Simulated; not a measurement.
# Co2O6Ca4C, a composed functional: a self-consistent calculation at fixed positions

Program: an electronic-structure code (development build), plane waves with its own PAW datasets. The cell is a crystal's, with a point defect. It was generated, and needn't be a real material.

## Input

Lengths are in Å, energies in eV and positions fractional. Keys for the starting density, mixing and convergence are left out.

```yaml
crystal:
  lattice:
    - [4.834722, 4.559491, -0.023182]
    - [2.389486, -2.250184, -0.023464]
    - [1.604623, -0.018572, -10.800831]
  atoms:
    - { symbol: Co, position: [0.352519, 0.700238, 0.494696] }
    - { symbol: Co, position: [0.852322, 0.704445, 0.497248] }
    - { symbol: O, position: [0.08501, 0.184702, 0.505227] }
    - { symbol: O, position: [0.590345, 0.185662, 0.50116] }
    - { symbol: O, position: [0.418044, 0.82947, 0.323125] }
    - { symbol: O, position: [0.91673, 0.848335, 0.320014] }
    - { symbol: Ca, position: [0.159372, 0.298563, 0.271296] }
    - { symbol: Ca, position: [0.654445, 0.320519, 0.27044] }
    - { symbol: Ca, position: [0.093789, 0.177414, 0.723932] }
    - { symbol: Ca, position: [0.592306, 0.184714, 0.716533] }
    - { symbol: O, position: [0.365692, 0.716771, 0.658641] }
    - { symbol: O, position: [0.859411, 0.709607, 0.661534] }
    - { symbol: C, position: [0.852053, 0.594781, 0.988904] }
kpoints:
  mp_grid: { grid: [3, 6, 2], shift: [0.5, 0.5, 0.5] }
magnetization:
  spin_polarized: false
scf:
  occupations: { method: fermi_dirac, width: 0.0346 }
  lower_state_search: "off"
hamiltonian:
  pseudopotentials: { kind: paw }
  xc: { exchange: { rpw86: 0.66, b88: 0.34 }, correlation: lyp }
basis:
  ecutwfc: 420
```

## Result

- Free energy: -21311.4388 eV per cell, -1639.3414 eV per atom (its zero depends on the PAW datasets)
- Energy extrapolated to zero smearing: -21311.4116 eV per cell
- Valence electrons: 114
- k-points at the start of the run: 18
- Spin: not polarised

Electrons near each atom are the smooth valence density's integral over a sphere (radii in Å: Co 1.39, O 0.95, Ca 1.40, C 1.06). The spheres may overlap, only waves up to 11 Å⁻¹ are summed, and the values aren't ionic charges.

| Atom | Electrons |
|---|---|
| Co 1 | 16.86 |
| Co 2 | 16.79 |
| O 3 | 5.51 |
| O 4 | 5.52 |
| O 5 | 5.71 |
| O 6 | 5.68 |
| Ca 7 | 8.57 |
| Ca 8 | 8.57 |
| Ca 9 | 8.53 |
| Ca 10 | 8.59 |
| O 11 | 5.71 |
| O 12 | 5.71 |
| C 13 | 3.00 |

Long-wave Fourier components of the smooth valence density, as its integral over the cell times exp(-iG·r), in electrons:

| h k l | d, Å | Re | Im |
|---|---|---|---|
| 0 0 1 | 10.789 | -58.4 | -1.18 |
| 1 0 0 | 6.598 | 1.90 | 3.22 |
| 1 0 1 | 5.907 | 2.24 | 3.18 |
| 0 0 2 | 5.394 | 2.93 | -1.47 |
| 1 0 -1 | 5.387 | 3.04 | 2.06 |
| 1 0 2 | 4.405 | 2.22 | 3.06 |
| 1 0 -2 | 3.980 | 1.24 | 2.12 |
| 0 0 3 | 3.596 | -1.95 | 3.65 |
| 1 0 3 | 3.304 | -0.42 | 2.60 |
| 2 0 0 | 3.299 | -0.24 | 14.4 |
| 0 1 0 | 3.257 | -2.44 | 12.9 |
| 2 0 1 | 3.250 | 0.76 | -15.5 |
| 0 1 1 | 3.217 | 0.26 | -16.6 |
| 2 0 -1 | 3.068 | 0.78 | -22.4 |

This state isn't known to be the ground state.
